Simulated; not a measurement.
# Eu4Ga4Ge4, r2SCAN: a self-consistent calculation at fixed positions

Program: an electronic-structure code (development build), plane waves with its own PAW datasets. The cell is a slab in vacuum. It was generated, and needn't be a real material.

## Input

Lengths are in Å, energies in eV and positions fractional. Keys for the starting density, mixing and convergence are left out.

```yaml
crystal:
  lattice:
    - [18.326209, 0.0, 0.0]
    - [0.490638, -4.187751, 0.0]
    - [0.0, 0.0, 12.601701]
  atoms:
    - { symbol: Eu, position: [0.970555, 0.562813, 0.259153] }
    - { symbol: Eu, position: [0.489297, 0.853278, 0.117452] }
    - { symbol: Eu, position: [0.240405, 0.964382, 0.026167] }
    - { symbol: Eu, position: [0.717994, 0.704626, 0.186948] }
    - { symbol: Ga, position: [0.139103, 0.540889, 0.10268] }
    - { symbol: Ga, position: [0.637186, 0.242086, 0.055397] }
    - { symbol: Ga, position: [0.322547, 0.363385, 0.173878] }
    - { symbol: Ga, position: [0.841598, 0.132266, 0.12679] }
    - { symbol: Ge, position: [0.079117, 0.981276, 0.198933] }
    - { symbol: Ge, position: [0.582322, 0.288244, 0.221342] }
    - { symbol: Ge, position: [0.344742, 0.825701, 0.273896] }
    - { symbol: Ge, position: [0.879248, 0.658847, 0.014848] }
kpoints:
  mp_grid: { grid: [1, 4, 1], shift: [0.0, 0.0, 0.0] }
magnetization:
  spin_polarized: false
scf:
  occupations: { method: fermi_dirac }
hamiltonian:
  pseudopotentials: { kind: paw }
  xc: r2scan
basis:
  ecutwfc: 500
```

## Result

- Free energy: -67459.0427 eV per cell, -5621.5869 eV per atom (its zero depends on the PAW datasets)
- Energy extrapolated to zero smearing: -67458.6369 eV per cell
- Valence electrons: 176
- k-points at the start of the run: 3
- Spin: not polarised

Electrons near each atom are the smooth valence density's integral over a sphere (radii in Å: Eu 1.40, Ga 1.40, Ge 1.40). The spheres may overlap, only waves up to 11 Å⁻¹ are summed, and the values aren't ionic charges.

| Atom | Electrons |
|---|---|
| Eu 1 | 14.67 |
| Eu 2 | 14.65 |
| Eu 3 | 14.71 |
| Eu 4 | 14.68 |
| Ga 5 | 11.96 |
| Ga 6 | 11.95 |
| Ga 7 | 12.01 |
| Ga 8 | 11.93 |
| Ge 9 | 12.87 |
| Ge 10 | 12.97 |
| Ge 11 | 12.74 |
| Ge 12 | 12.61 |

Long-wave Fourier components of the smooth valence density, as its integral over the cell times exp(-iG·r), in electrons:

| h k l | d, Å | Re | Im |
|---|---|---|---|
| 1 0 0 | 18.202 | 1.04 | -0.87 |
| 0 0 1 | 12.602 | 88.6 | -118 |
| 1 0 1 | 10.361 | -0.14 | 5.92 |
| 1 0 -1 | 10.361 | 1.92 | 0.36 |
| 2 0 0 | 9.101 | -6.71 | -0.72 |
| 2 0 1 | 7.378 | -17.4 | -11.1 |
| 2 0 -1 | 7.378 | -13.2 | -0.53 |
| 0 0 2 | 6.301 | -26.1 | -79.1 |
| 3 0 0 | 6.067 | 8.25 | 18.4 |
| 1 0 2 | 5.954 | 9.29 | 7.93 |
| 1 0 -2 | 5.954 | -1.83 | -4.73 |
| 3 0 1 | 5.467 | -22.7 | -2.19 |
| 3 0 -1 | 5.467 | -18.7 | 38.3 |
| 2 0 2 | 5.180 | -33.5 | 6.59 |

This state isn't known to be the ground state.
